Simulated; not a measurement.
# Cd, PBE: a self-consistent calculation at fixed positions

Program: an electronic-structure code (development build), plane waves with its own PAW datasets. The system is an isolated atom, molecule or cluster in a periodic box.

## Input

Lengths are in Å, energies in eV and positions fractional. Keys for the starting density, mixing and convergence are left out.

```yaml
crystal:
  lattice:
    - [9.91404, 0.0, 0.0]
    - [0.0, 8.292954, 0.0]
    - [0.0, 0.0, 10.156349]
  atoms:
    - { symbol: Cd, position: [0.35559, 0.523212, 0.005255] }
kpoints:
  mp_grid: { grid: [1, 1, 1], shift: [0.0, 0.0, 0.0] }
magnetization:
  spin_polarized: false
scf:
  occupations: { method: fermi_dirac }
  lower_state_search: "off"
hamiltonian:
  pseudopotentials: { kind: paw }
  xc: pbe
basis:
  ecutwfc: 420
```

## Result

- Free energy: -8253.7175 eV per cell, -8253.7175 eV per atom (its zero depends on the PAW datasets)
- Energy extrapolated to zero smearing: -8253.7175 eV per cell
- Valence electrons: 20
- k-points at the start of the run: 1
- Spin: not polarised

Electrons near each atom are the smooth valence density's integral over a sphere (radii in Å: Cd 1.40). The spheres may overlap, only waves up to 11 Å⁻¹ are summed, and the values aren't ionic charges.

| Atom | Electrons |
|---|---|
| Cd 1 | 18.60 |

Long-wave Fourier components of the smooth valence density, as its integral over the cell times exp(-iG·r), in electrons:

| h k l | d, Å | Re | Im |
|---|---|---|---|
| 0 0 1 | 10.156 | 19.2 | -0.63 |
| 1 0 0 | 9.914 | -11.8 | -15.1 |
| 0 1 0 | 8.293 | -18.6 | 2.73 |
| 1 0 1 | 7.094 | -11.8 | -14.1 |
| 1 0 -1 | 7.094 | -10.9 | -14.9 |
| 0 1 1 | 6.424 | -17.8 | 3.22 |
| 0 1 -1 | 6.424 | -18.0 | 2.04 |
| 1 1 0 | 6.361 | 13.1 | 12.5 |
| 1 -1 0 | 6.361 | 8.94 | 15.7 |
| 1 1 1 | 5.391 | 13.0 | 11.6 |
| 1 1 -1 | 5.391 | 12.2 | 12.4 |
| 1 -1 1 | 5.391 | 9.11 | 14.8 |
| 1 -1 -1 | 5.391 | 8.11 | 15.4 |
| 0 0 2 | 5.078 | 17.1 | -1.13 |

This state isn't known to be the ground state.
